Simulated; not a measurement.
# NiSnF6, PBE +U: a self-consistent calculation at fixed positions

Program: an electronic-structure code (development build), plane waves with its own PAW datasets. The cell is a slab in vacuum. It was generated, and needn't be a real material.

## Input

Lengths are in Å, energies in eV and positions fractional. Keys for the starting density, mixing and convergence are left out.

```yaml
crystal:
  lattice:
    - [5.300856, 0.0, 0.0]
    - [2.630484, 4.605358, 0.0]
    - [0.0, 0.0, 15.666321]
  atoms:
    - { symbol: Ni, position: [0.218171, 0.179067, 0.261462], spin: 2.0 }
    - { symbol: Sn, position: [0.864463, 0.898964, 0.113306] }
    - { symbol: F, position: [0.207875, 0.599283, 0.189293] }
    - { symbol: F, position: [0.809726, 0.2178, 0.181316] }
    - { symbol: F, position: [0.626476, 0.819233, 0.181118] }
    - { symbol: F, position: [0.536639, 0.163279, 0.039541] }
    - { symbol: F, position: [0.925992, 0.546691, 0.038252] }
    - { symbol: F, position: [0.158986, 0.930308, 0.041211] }
kpoints:
  mp_grid: { grid: [4, 4, 1], shift: [0.5, 0.5, 0.0] }
magnetization:
  spin_polarized: true
scf:
  occupations: { method: fermi_dirac }
  lower_state_search: "off"
hamiltonian:
  pseudopotentials: { kind: paw }
  xc: pbe
  hubbard:
    projectors: all-electron-ortho-atomic
    sites: [{ species: Ni, l: d, u_eff: 3.32 }]
basis:
  ecutwfc: 420
```

## Result

- Free energy: -16707.7606 eV per cell, -2088.4701 eV per atom (its zero depends on the PAW datasets)
- Energy extrapolated to zero smearing: -16707.6621 eV per cell
- Valence electrons: 74
- k-points at the start of the run: 8
- Spin: collinear
- Total spin moment of the cell: about 2.0 μB

Electrons near each atom are the smooth valence density's integral over a sphere (radii in Å: Ni 1.38, Sn 1.40, F 0.96). The spheres may overlap, only waves up to 11 Å⁻¹ are summed, and the values aren't ionic charges. The spin moments are the program's own, from other spheres that don't overlap.

| Atom | Electrons | Spin moment, μB |
|---|---|---|
| Ni 1 | 16.55 | 1.22 |
| Sn 2 | 13.01 | 0.00 |
| F 3 | 6.65 | 0.01 |
| F 4 | 6.72 | 0.01 |
| F 5 | 6.74 | 0.01 |
| F 6 | 6.61 | 0.17 |
| F 7 | 6.54 | 0.29 |
| F 8 | 6.60 | 0.17 |

Eigenvalues of the Hubbard occupation matrices (spin up; spin down):

- Ni 1 3d: 1.00 1.00 1.00 1.00 1.00; 0.02 0.71 0.99 1.00 1.00

Long-wave Fourier components of the smooth valence density, as the integral over the cell of the density times exp(-iG·r), in electrons:

| h k l | d, Å | Re | Im |
|---|---|---|---|
| 0 0 1 | 15.666 | 37.9 | -50.6 |
| 0 0 2 | 7.833 | -10.7 | -34.8 |
| 0 0 3 | 5.222 | -6.80 | -0.55 |
| 0 1 0 | 4.605 | 16.7 | -5.43 |
| 1 0 0 | 4.603 | 12.3 | -4.07 |
| 1 1 0 | 4.586 | -11.7 | 5.37 |
| 0 1 1 | 4.418 | 1.27 | -5.66 |
| 0 1 -1 | 4.418 | 15.3 | 17.4 |
| 1 0 1 | 4.416 | 0.84 | 0.19 |
| 1 0 -1 | 4.416 | 13.9 | 15.6 |
| 1 1 1 | 4.401 | 0.14 | 20.5 |
| 1 1 -1 | 4.401 | -0.69 | 0.78 |
| 0 1 2 | 3.970 | 7.66 | 3.25 |
| 0 1 -2 | 3.970 | -11.0 | 18.8 |

This state isn't known to be the ground state.
